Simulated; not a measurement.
# BiKO6Li6, a composed functional: a self-consistent calculation at fixed positions

Program: an electronic-structure code (development build), plane waves with its own PAW datasets. The cell is a known structure type with other elements put in, at an estimated volume, with no exact symmetry. It was generated, and needn't be a real material.

## Input

Lengths are in Å, energies in eV and positions fractional. Keys for the starting density, mixing and convergence are left out.

```yaml
crystal:
  lattice:
    - [4.31961611, 2.50644244, 2.51807915]
    - [-4.35186877, 2.55483593, 2.52554368]
    - [0.02578393, -5.01008642, 2.47065747]
  atoms:
    - { symbol: Bi, position: [0.994262, 0.011376, 0.006085] }
    - { symbol: K, position: [0.501119, 0.474195, 0.486628] }
    - { symbol: O, position: [0.26245, 0.89198, 0.244449] }
    - { symbol: O, position: [0.266797, 0.283888, 0.914073] }
    - { symbol: O, position: [0.909415, 0.251387, 0.266771] }
    - { symbol: O, position: [0.755456, 0.125435, 0.720682] }
    - { symbol: O, position: [0.090487, 0.712939, 0.727578] }
    - { symbol: O, position: [0.708487, 0.738187, 0.078195] }
    - { symbol: Li, position: [0.653105, 0.321169, 0.972124] }
    - { symbol: Li, position: [0.002352, 0.659623, 0.344719] }
    - { symbol: Li, position: [0.348186, 0.010816, 0.660752] }
    - { symbol: Li, position: [0.361536, 0.658362, 0.97152] }
    - { symbol: Li, position: [0.012927, 0.367984, 0.658478] }
    - { symbol: Li, position: [0.68549, 0.011582, 0.380238] }
kpoints:
  mp_grid: { grid: [4, 4, 4], shift: [0.0, 0.0, 0.5] }
magnetization:
  spin_polarized: false
scf:
  occupations: { method: cold, width: 0.1198 }
  lower_state_search: "off"
hamiltonian:
  pseudopotentials: { kind: paw }
  xc: { exchange: b88, correlation: pbe }
basis:
  ecutwfc: 420
```

## Result

- Free energy: -18632.6580 eV per cell, -1330.9041 eV per atom (its zero depends on the PAW datasets)
- Energy extrapolated to zero smearing: -18632.6580 eV per cell
- Valence electrons: 78
- k-points at the start of the run: 32
- Spin: not polarised

Electrons near each atom are the smooth valence density's integral over a sphere (radii in Å: Bi 1.40, K 1.40, O 0.95, Li 1.40). The spheres may overlap, only waves up to 11 Å⁻¹ are summed, and the values aren't ionic charges.

| Atom | Electrons |
|---|---|
| Bi 1 | 13.13 |
| K 2 | 7.84 |
| O 3 | 5.64 |
| O 4 | 5.65 |
| O 5 | 5.73 |
| O 6 | 5.71 |
| O 7 | 5.64 |
| O 8 | 5.64 |
| Li 9 | 3.46 |
| Li 10 | 3.18 |
| Li 11 | 3.07 |
| Li 12 | 3.83 |
| Li 13 | 3.85 |
| Li 14 | 3.70 |

Long-wave Fourier components of the smooth valence density, as the integral over the cell of the density times exp(-iG·r), in electrons:

| h k l | d, Å | Re | Im |
|---|---|---|---|
| 0 1 0 | 5.349 | 9.56 | -2.68 |
| 1 0 0 | 5.316 | 11.3 | 0.44 |
| 0 0 1 | 5.287 | 11.3 | 0.39 |
| 0 1 -1 | 4.370 | 6.88 | 3.36 |
| 1 -1 0 | 4.335 | 6.61 | 2.55 |
| 1 0 -1 | 4.328 | 6.76 | -1.28 |
| 1 1 -1 | 3.388 | 12.9 | -1.44 |
| 1 1 0 | 3.381 | 15.0 | 1.04 |
| 1 -1 1 | 3.363 | 14.3 | 0.28 |
| 1 0 1 | 3.353 | 11.0 | -0.77 |
| 0 1 1 | 3.350 | 13.5 | -1.00 |
| 1 -1 -1 | 3.341 | 13.4 | 4.21 |
| 0 2 -1 | 2.684 | -13.4 | 0.37 |
| 0 2 0 | 2.675 | -3.22 | -0.97 |

This state isn't known to be the ground state.
